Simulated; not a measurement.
# Sc2Ru2, r2SCAN: a self-consistent calculation at fixed positions

Program: an electronic-structure code (development build), plane waves with its own PAW datasets. The cell is disordered. It was generated, and needn't be a real material.

## Input

Lengths are in Å, energies in eV and positions fractional. Keys for the starting density, mixing and convergence are left out.

```yaml
crystal:
  lattice:
    - [4.330036, 0.960488, -0.061176]
    - [-0.489373, 4.430923, 0.738655]
    - [0.790433, 0.741499, 3.86126]
  atoms:
    - { symbol: Sc, position: [0.533586, 0.909109, 0.769697] }
    - { symbol: Sc, position: [0.285924, 0.321378, 0.169974] }
    - { symbol: Ru, position: [0.863454, 0.37807, 0.760926] }
    - { symbol: Ru, position: [0.953716, 0.846596, 0.200048] }
kpoints:
  mp_grid: { grid: [4, 4, 5], shift: [0.5, 0.0, 0.5] }
magnetization:
  spin_polarized: false
scf:
  occupations: { method: cold, width: 0.0763 }
  lower_state_search: "off"
hamiltonian:
  pseudopotentials: { kind: paw }
  xc: r2scan
basis:
  ecutwfc: 500
```

## Result

- Free energy: -16061.5010 eV per cell, -4015.3752 eV per atom (its zero depends on the PAW datasets)
- Energy extrapolated to zero smearing: -16061.5007 eV per cell
- Valence electrons: 54
- k-points at the start of the run: 40
- Spin: not polarised

Electrons near each atom are the smooth valence density's integral over a sphere (radii in Å: Sc 1.40, Ru 1.40). The spheres may overlap, only waves up to 11 Å⁻¹ are summed, and the values aren't ionic charges.

| Atom | Electrons |
|---|---|
| Sc 1 | 9.79 |
| Sc 2 | 9.81 |
| Ru 3 | 15.29 |
| Ru 4 | 15.28 |

Long-wave Fourier components of the smooth valence density, as its integral over the cell times exp(-iG·r), in electrons:

| h k l | d, Å | Re | Im |
|---|---|---|---|
| 1 0 0 | 4.325 | 10.4 | 6.81 |
| 0 1 0 | 4.282 | 1.41 | -1.31 |
| 0 0 1 | 3.728 | 8.92 | 1.41 |
| 0 1 1 | 3.362 | 7.22 | -5.44 |
| 1 0 1 | 3.148 | -10.0 | -9.27 |
| 1 1 0 | 3.102 | -7.39 | 1.26 |
| 1 -1 0 | 2.987 | -0.38 | -1.05 |
| 1 1 1 | 2.970 | 21.5 | -0.09 |
| 1 0 -1 | 2.583 | 11.4 | 5.12 |
| 0 1 -1 | 2.466 | -4.08 | 3.11 |
| 1 -1 -1 | 2.422 | 9.62 | 20.6 |
| 1 -1 1 | 2.250 | -2.87 | -20.0 |
| 2 0 0 | 2.162 | 4.45 | 9.89 |
| 0 2 1 | 2.161 | -3.48 | 11.2 |

This state isn't known to be the ground state.
